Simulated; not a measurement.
# Bi2As6Sn3, r2SCAN: a self-consistent calculation at fixed positions

Program: an electronic-structure code (development build), plane waves with its own PAW datasets. The cell is a known structure type with other elements put in, at an estimated volume. It was generated, and needn't be a real material.

## Input

Lengths are in Å, energies in eV and positions fractional. Keys for the starting density, mixing and convergence are left out.

```yaml
crystal:
  lattice:
    - [1.983197, 3.434992, 0.0]
    - [-1.983197, 3.434992, 0.0]
    - [0.0, -2.289994, 19.15677]
  atoms:
    - { symbol: Bi, position: [0.0, 0.0, 0.0] }
    - { symbol: As, position: [0.088, 0.088, 0.264] }
    - { symbol: As, position: [0.362, 0.362, 0.086] }
    - { symbol: As, position: [0.637, 0.637, 0.911] }
    - { symbol: Bi, position: [0.275, 0.275, 0.825] }
    - { symbol: As, position: [0.912, 0.912, 0.736] }
    - { symbol: As, position: [0.812, 0.812, 0.436] }
    - { symbol: Sn, position: [0.725, 0.725, 0.175] }
    - { symbol: Sn, position: [0.45, 0.45, 0.35] }
    - { symbol: As, position: [0.188, 0.188, 0.564] }
    - { symbol: Sn, position: [0.55, 0.55, 0.65] }
kpoints:
  mp_grid: { grid: [5, 5, 1], shift: [0.0, 0.0, 0.0] }
magnetization:
  spin_polarized: false
scf:
  occupations: { method: fermi_dirac, width: 0.1021 }
  lower_state_search: "off"
hamiltonian:
  pseudopotentials: { kind: paw }
  xc: r2scan
basis:
  ecutwfc: 500
```

## Result

- Free energy: -72123.8548 eV per cell, -6556.7141 eV per atom (its zero depends on the PAW datasets)
- Energy extrapolated to zero smearing: -72123.7733 eV per cell
- Valence electrons: 162
- k-points at the start of the run: 9
- Spin: not polarised

Electrons near each atom are the smooth valence density's integral over a sphere (radii in Å: Bi 1.40, As 1.40, Sn 1.40). The spheres may overlap, only waves up to 11 Å⁻¹ are summed, and the values aren't ionic charges.

| Atom | Electrons |
|---|---|
| Bi 1 | 12.87 |
| As 2 | 14.08 |
| As 3 | 14.14 |
| As 4 | 14.19 |
| Bi 5 | 12.87 |
| As 6 | 14.12 |
| As 7 | 13.79 |
| Sn 8 | 12.17 |
| Sn 9 | 12.18 |
| As 10 | 13.79 |
| Sn 11 | 12.19 |

Long-wave Fourier components of the smooth valence density, as its integral over the cell times exp(-iG·r), in electrons:

| h k l | d, Å | Re | Im |
|---|---|---|---|
| 0 0 1 | 19.157 | 6.82 | 1.08 |
| 0 0 2 | 9.578 | -5.36 | 0.88 |
| 0 0 3 | 6.386 | 6.47 | -0.14 |
| 0 0 4 | 4.789 | -5.37 | -0.88 |
| 0 0 5 | 3.831 | 2.27 | -1.05 |
| 1 0 0 | 3.429 | 1.64 | 0.01 |
| 0 1 0 | 3.429 | 1.64 | 0.01 |
| 1 1 -1 | 3.429 | 1.63 | -0.01 |
| 1 0 -1 | 3.411 | -2.65 | 0.04 |
| 0 1 -1 | 3.411 | -2.65 | 0.04 |
| 1 1 0 | 3.411 | -2.62 | -0.04 |
| 1 0 1 | 3.341 | -4.61 | -0.21 |
| 0 1 1 | 3.341 | -4.61 | -0.21 |
| 1 1 -2 | 3.341 | -4.62 | 0.20 |

This state isn't known to be the ground state.
